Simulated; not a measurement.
# Ni2Cr2O8, PBE +U: a self-consistent calculation at fixed positions

Program: an electronic-structure code (development build), plane waves with its own PAW datasets. The cell is a known structure type with other elements put in, at an estimated volume. It was generated, and needn't be a real material.

## Input

Lengths are in Å, energies in eV and positions fractional. Keys for the starting density, mixing and convergence are left out.

```yaml
crystal:
  lattice:
    - [2.80043499, 4.21180483, 0.0]
    - [2.80043499, -4.21180483, 0.0]
    - [0.0, 0.0, -6.32074999]
  atoms:
    - { symbol: Ni, position: [0.0, 0.0, 0.0] }
    - { symbol: Ni, position: [0.0, 0.0, 0.5] }
    - { symbol: Cr, position: [0.357, 0.643, 0.75] }
    - { symbol: Cr, position: [0.643, 0.357, 0.25] }
    - { symbol: O, position: [0.24, 0.76, 0.967] }
    - { symbol: O, position: [0.76, 0.24, 0.467] }
    - { symbol: O, position: [0.76, 0.24, 0.033] }
    - { symbol: O, position: [0.24, 0.76, 0.533] }
    - { symbol: O, position: [0.722, 0.778, 0.75] }
    - { symbol: O, position: [0.278, 0.222, 0.25] }
    - { symbol: O, position: [0.778, 0.722, 0.25] }
    - { symbol: O, position: [0.222, 0.278, 0.75] }
kpoints:
  mp_grid: { grid: [4, 4, 3], shift: [0.0, 0.0, 0.0] }
magnetization:
  spin_polarized: true
scf:
  occupations: { method: fermi_dirac, width: 0.0182 }
hamiltonian:
  pseudopotentials: { kind: paw }
  xc: pbe
  hubbard:
    projectors: all-electron-ortho-atomic
    sites:
      - { species: Cr, l: d, u_eff: 4.43 }
      - { species: Ni, l: d, u_eff: 4.39 }
basis:
  ecutwfc: 420
```

## Result

- Free energy: -22958.8087 eV per cell, -1913.2341 eV per atom (its zero depends on the PAW datasets)
- Energy extrapolated to zero smearing: -22958.8087 eV per cell
- Valence electrons: 112
- k-points at the start of the run: 26 (the crystal's symmetry wasn't imposed)
- Spin: collinear
- Total spin moment of the cell: about 0.0 μB

Electrons near each atom are the smooth valence density's integral over a sphere (radii in Å: Ni 1.38, Cr 1.40, O 0.95). The spheres may overlap, only waves up to 11 Å⁻¹ are summed, and the values aren't ionic charges. The spin moments are the program's own, from other spheres that don't overlap.

| Atom | Electrons | Spin moment, μB |
|---|---|---|
| Ni 1 | 17.39 | -1.65 |
| Ni 2 | 17.39 | 1.65 |
| Cr 3 | 16.00 | 0.00 |
| Cr 4 | 16.00 | 0.00 |
| O 5 | 5.62 | -0.02 |
| O 6 | 5.62 | 0.02 |
| O 7 | 5.62 | -0.02 |
| O 8 | 5.62 | 0.02 |
| O 9 | 5.69 | 0.00 |
| O 10 | 5.69 | 0.00 |
| O 11 | 5.69 | 0.00 |
| O 12 | 5.69 | 0.00 |

Long-wave Fourier components of the smooth valence density, as its integral over the cell times exp(-iG·r), in electrons:

| h k l | d, Å | Re | Im |
|---|---|---|---|
| 0 1 0 | 4.664 | 18.3 | 0.00 |
| 1 0 0 | 4.664 | 18.3 | 0.00 |
| 1 -1 0 | 4.212 | 24.2 | 0.00 |
| 0 1 1 | 3.753 | -20.2 | 0.00 |
| 0 1 -1 | 3.753 | 20.2 | 0.00 |
| 1 0 1 | 3.753 | 20.2 | 0.00 |
| 1 0 -1 | 3.753 | -20.2 | 0.00 |
| 1 -1 1 | 3.505 | -25.6 | 0.00 |
| 1 -1 -1 | 3.505 | 25.6 | 0.00 |
| 0 0 2 | 3.160 | 6.81 | 0.00 |
| 1 1 0 | 2.800 | 43.1 | 0.00 |
| 0 1 2 | 2.616 | 36.4 | 0.00 |
| 0 1 -2 | 2.616 | 36.4 | 0.00 |
| 1 0 2 | 2.616 | 36.4 | 0.00 |

This state isn't known to be the ground state.
